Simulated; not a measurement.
# FeO3La, a composed functional: a self-consistent calculation at fixed positions

Program: an electronic-structure code (development build), plane waves with its own PAW datasets. The cell matches entry 1542144 of the Crystallography Open Database, at 1.010 times its volume per atom.

## Input

Lengths are in Å, energies in eV and positions fractional. Keys for the starting density, mixing and convergence are left out.

```yaml
crystal:
  lattice:
    - [3.902656, 0.0, 0.0]
    - [0.0, 3.902656, 0.0]
    - [0.0, 0.0, 3.902656]
  atoms:
    - { symbol: Fe, position: [0.5, 0.5, 0.5], spin: 4.0 }
    - { symbol: O, position: [0.5, 0.5, 0.0] }
    - { symbol: O, position: [0.0, 0.5, 0.5] }
    - { symbol: O, position: [0.5, 0.0, 0.5] }
    - { symbol: La, position: [0.0, 0.0, 0.0] }
kpoints:
  mp_grid: { grid: [5, 5, 5], shift: [0, 0, 0] }
magnetization:
  spin_polarized: true
scf:
  occupations: { method: fermi_dirac, width: 0.0144 }
hamiltonian:
  pseudopotentials: { kind: paw }
  xc:
    exchange: hjs_pbesol
    correlation: pbesol
    exx: { coeff: 0.175, omega: 0.221 }
basis:
  ecutwfc: 420
```

## Result

- Free energy: -12326.3115 eV per cell, -2465.2623 eV per atom (its zero depends on the PAW datasets)
- Energy extrapolated to zero smearing: -12326.3115 eV per cell
- Valence electrons: 45
- k-points at the start of the run: 10
- Spin: collinear
- Total spin moment of the cell: about 5.0 μB

Electrons near each atom are the smooth valence density's integral over a sphere (radii in Å: Fe 1.40, O 0.95, La 1.40). The spheres may overlap, only waves up to 11 Å⁻¹ are summed, and the values aren't ionic charges. The spin moments are the program's own, from other spheres that don't overlap.

| Atom | Electrons | Spin moment, μB |
|---|---|---|
| Fe 1 | 16.42 | 3.94 |
| O 2 | 5.74 | 0.23 |
| O 3 | 5.74 | 0.23 |
| O 4 | 5.74 | 0.23 |
| La 5 | 8.03 | -0.01 |

Long-wave Fourier components of the smooth valence density, as the integral over the cell of the density times exp(-iG·r), in electrons:

| h k l | d, Å | Re | Im |
|---|---|---|---|
| 0 0 1 | 3.903 | -12.1 | 0.00 |
| 0 1 0 | 3.903 | -12.1 | 0.00 |
| 1 0 0 | 3.903 | -12.1 | 0.00 |
| 0 1 1 | 2.760 | 9.76 | 0.00 |
| 0 1 -1 | 2.760 | 9.76 | 0.00 |
| 1 0 1 | 2.760 | 9.76 | 0.00 |
| 1 0 -1 | 2.760 | 9.76 | 0.00 |
| 1 1 0 | 2.760 | 9.76 | 0.00 |
| 1 -1 0 | 2.760 | 9.76 | 0.00 |
| 1 1 1 | 2.253 | 3.50 | 0.00 |
| 1 1 -1 | 2.253 | 3.50 | 0.00 |
| 1 -1 1 | 2.253 | 3.50 | 0.00 |
| 1 -1 -1 | 2.253 | 3.50 | 0.00 |
| 0 0 2 | 1.951 | 18.2 | 0.00 |

This state isn't known to be the ground state. A hybrid can settle in a wrong state on a partly filled d or f shell, so these values are doubtful.
